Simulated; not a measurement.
# Y2Er2O8Sn4Cs4Cl12, a composed functional: a self-consistent calculation at fixed positions

Program: an electronic-structure code (development build), plane waves with its own PAW datasets. The cell is a stack of two films. It was generated, and needn't be a real material.

## Input

Lengths are in Å, energies in eV and positions fractional. Keys for the starting density, mixing and convergence are left out.

```yaml
crystal:
  lattice:
    - [5.553771, 0.146932, -0.076358]
    - [-0.144832, -5.778292, -0.112297]
    - [-0.378141, 0.564185, 26.505183]
  atoms:
    - { symbol: "Y", position: [0.373068, 0.913643, 0.119784] }
    - { symbol: "Y", position: [0.753493, 0.424049, 0.11907] }
    - { symbol: Er, position: [0.825653, 0.972248, 0.021557] }
    - { symbol: Er, position: [0.294813, 0.474, 0.024086] }
    - { symbol: O, position: [0.499123, 0.131119, 0.172157] }
    - { symbol: O, position: [0.496428, 0.702547, 0.065229] }
    - { symbol: O, position: [0.622413, 0.200466, 0.067633] }
    - { symbol: O, position: [0.620946, 0.637514, 0.171238] }
    - { symbol: O, position: [0.143808, 0.740151, 0.170127] }
    - { symbol: O, position: [0.142875, 0.091089, 0.072071] }
    - { symbol: O, position: [0.980354, 0.59343, 0.071932] }
    - { symbol: O, position: [0.974149, 0.231969, 0.168771] }
    - { symbol: Sn, position: [0.207124, 0.945461, 0.348467] }
    - { symbol: Sn, position: [0.205612, 0.94053, 0.542439] }
    - { symbol: Sn, position: [0.195895, 0.956482, 0.740283] }
    - { symbol: Sn, position: [0.207247, 0.953494, 0.933827] }
    - { symbol: Cs, position: [0.696987, 0.446516, 0.251442] }
    - { symbol: Cs, position: [0.696579, 0.44549, 0.444844] }
    - { symbol: Cs, position: [0.70287, 0.441665, 0.639398] }
    - { symbol: Cs, position: [0.696982, 0.456549, 0.83565] }
    - { symbol: Cl, position: [0.693116, 0.942771, 0.348976] }
    - { symbol: Cl, position: [0.70223, 0.951395, 0.543367] }
    - { symbol: Cl, position: [0.703925, 0.94317, 0.737468] }
    - { symbol: Cl, position: [0.693429, 0.943446, 0.931918] }
    - { symbol: Cl, position: [0.202208, 0.952485, 0.252566] }
    - { symbol: Cl, position: [0.195976, 0.947733, 0.445198] }
    - { symbol: Cl, position: [0.195401, 0.943109, 0.63971] }
    - { symbol: Cl, position: [0.212212, 0.944053, 0.836458] }
    - { symbol: Cl, position: [0.207399, 0.444734, 0.347459] }
    - { symbol: Cl, position: [0.191849, 0.447336, 0.543879] }
    - { symbol: Cl, position: [0.209485, 0.447604, 0.737841] }
    - { symbol: Cl, position: [0.198739, 0.447388, 0.931492] }
kpoints:
  mp_grid: { grid: [3, 3, 1], shift: [0.5, 0.5, 0.5] }
magnetization:
  spin_polarized: false
scf:
  occupations: { method: fermi_dirac }
  lower_state_search: "off"
hamiltonian:
  pseudopotentials: { kind: paw }
  xc:
    exchange: { pbe: { weight: 1.0, kappa: 0.888, mu: 0.1382 } }
    correlation: pbesol
basis:
  ecutwfc: 420
```

## Result

- Free energy: -95156.9049 eV per cell, -2973.6533 eV per atom (its zero depends on the PAW datasets)
- Energy extrapolated to zero smearing: -95156.0976 eV per cell
- Valence electrons: 290
- k-points at the start of the run: 5
- Spin: not polarised

Electrons near each atom are the smooth valence density's integral over a sphere (radii in Å: Y 1.40, Er 1.40, O 0.95, Sn 1.40, Cs 1.40, Cl 1.28). The spheres may overlap, only waves up to 11 Å⁻¹ are summed, and the values aren't ionic charges.

| Atom | Electrons |
|---|---|
| Y 1 | 9.63 |
| Y 2 | 9.67 |
| Er 3 | 20.12 |
| Er 4 | 20.26 |
| O 5 | 5.49 |
| O 6 | 5.75 |
| O 7 | 5.71 |
| O 8 | 5.51 |
| O 9 | 5.31 |
| O 10 | 5.55 |
| O 11 | 5.57 |
| O 12 | 5.31 |
| Sn 13 | 12.01 |
| Sn 14 | 12.05 |
| Sn 15 | 12.05 |
| Sn 16 | 12.12 |
| Cs 17 | 6.73 |
| Cs 18 | 6.67 |
| Cs 19 | 6.67 |
| Cs 20 | 6.67 |
| Cl 21 | 6.17 |
| Cl 22 | 6.19 |
| Cl 23 | 6.19 |
| Cl 24 | 6.29 |
| Cl 25 | 6.05 |
| Cl 26 | 6.24 |
| Cl 27 | 6.23 |
| Cl 28 | 6.24 |
| Cl 29 | 6.15 |
| Cl 30 | 6.17 |
| Cl 31 | 6.17 |
| Cl 32 | 6.25 |

Long-wave Fourier components of the smooth valence density, as its integral over the cell times exp(-iG·r), in electrons:

| h k l | d, Å | Re | Im |
|---|---|---|---|
| 0 0 1 | 26.481 | 55.8 | -24.0 |
| 0 0 2 | 13.240 | 36.8 | -34.8 |
| 0 0 3 | 8.827 | 19.4 | -32.9 |
| 0 0 4 | 6.620 | 10.9 | -25.6 |
| 0 1 0 | 5.769 | 42.1 | 15.2 |
| 0 1 -1 | 5.686 | -4.07 | -11.3 |
| 0 1 1 | 5.588 | -9.47 | 7.33 |
| 1 0 0 | 5.546 | 7.97 | -40.9 |
| 1 0 -1 | 5.461 | -14.9 | -0.22 |
| 1 0 1 | 5.397 | 6.22 | 15.1 |
| 0 1 -2 | 5.371 | 6.28 | -9.66 |
| 0 0 5 | 5.296 | -0.25 | 24.5 |
| 0 1 2 | 5.209 | -0.95 | 13.0 |
| 1 0 -2 | 5.170 | -9.65 | -10.3 |

This state isn't known to be the ground state.
